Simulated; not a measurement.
# Ce2Rb2Te4, PBE: a self-consistent calculation at fixed positions

Program: an electronic-structure code (development build), plane waves with its own PAW datasets. The cell is strained, with displaced atoms. It was generated, and needn't be a real material.

## Input

Lengths are in Å, energies in eV and positions fractional. Keys for the starting density, mixing and convergence are left out.

```yaml
crystal:
  lattice:
    - [6.872278, 3.990023, -0.000839]
    - [-2.276358, 3.965079, 0.017669]
    - [-2.30036, 1.344876, 8.363819]
  atoms:
    - { symbol: Ce, position: [0.027072, 0.993805, 0.031833] }
    - { symbol: Ce, position: [0.488869, 0.48182, 0.028883] }
    - { symbol: Rb, position: [0.243882, 0.284318, 0.521502] }
    - { symbol: Rb, position: [0.744934, 0.791842, 0.497814] }
    - { symbol: Te, position: [0.152132, 0.551708, 0.774111] }
    - { symbol: Te, position: [0.603104, 0.130308, 0.82766] }
    - { symbol: Te, position: [0.366791, 0.87128, 0.175059] }
    - { symbol: Te, position: [0.885422, 0.390378, 0.219497] }
kpoints:
  mp_grid: { grid: [3, 4, 2], shift: [0.0, 0.0, 0.0] }
magnetization:
  spin_polarized: true
scf:
  occupations: { method: methfessel_paxton, width: 0.1023 }
hamiltonian:
  pseudopotentials: { kind: paw }
  xc: pbe
basis:
  ecutwfc: 420
```

## Result

- Free energy: -47614.1855 eV per cell, -5951.7732 eV per atom (its zero depends on the PAW datasets)
- Energy extrapolated to zero smearing: -47614.1880 eV per cell
- Valence electrons: 106
- k-points at the start of the run: 14
- Spin: collinear
- Total spin moment of the cell: about 2.0 μB

Electrons near each atom are the smooth valence density's integral over a sphere (radii in Å: Ce 1.40, Rb 1.40, Te 1.40). The spheres may overlap, only waves up to 11 Å⁻¹ are summed, and the values aren't ionic charges. The spin moments are the program's own, from other spheres that don't overlap.

| Atom | Electrons | Spin moment, μB |
|---|---|---|
| Ce 1 | 9.35 | 1.01 |
| Ce 2 | 9.46 | 0.86 |
| Rb 3 | 7.51 | 0.00 |
| Rb 4 | 7.46 | 0.00 |
| Te 5 | 14.22 | -0.02 |
| Te 6 | 14.22 | -0.02 |
| Te 7 | 14.44 | -0.02 |
| Te 8 | 14.25 | -0.02 |

Long-wave Fourier components of the smooth valence density, as its integral over the cell times exp(-iG·r), in electrons:

| h k l | d, Å | Re | Im |
|---|---|---|---|
| 0 0 1 | 8.355 | 23.4 | -2.87 |
| 1 0 0 | 7.848 | -2.07 | -6.80 |
| 1 0 -1 | 6.228 | -10.8 | 1.08 |
| 1 0 1 | 5.319 | -2.12 | -6.57 |
| 0 1 1 | 4.418 | 9.03 | -4.30 |
| 0 1 0 | 4.401 | -4.01 | -4.63 |
| 0 0 2 | 4.177 | -12.1 | -7.29 |
| 1 0 -2 | 3.954 | 4.44 | 4.67 |
| 2 0 0 | 3.924 | 1.24 | -1.14 |
| 1 1 0 | 3.918 | -3.36 | 2.20 |
| 1 -1 -1 | 3.910 | -5.92 | -5.17 |
| 1 1 1 | 3.793 | -20.0 | -8.39 |
| 2 0 -1 | 3.788 | -17.7 | 4.44 |
| 1 -1 0 | 3.764 | -20.0 | 5.37 |

This state isn't known to be the ground state. An open f shell has many self-consistent states, and a run often ends in a higher one.
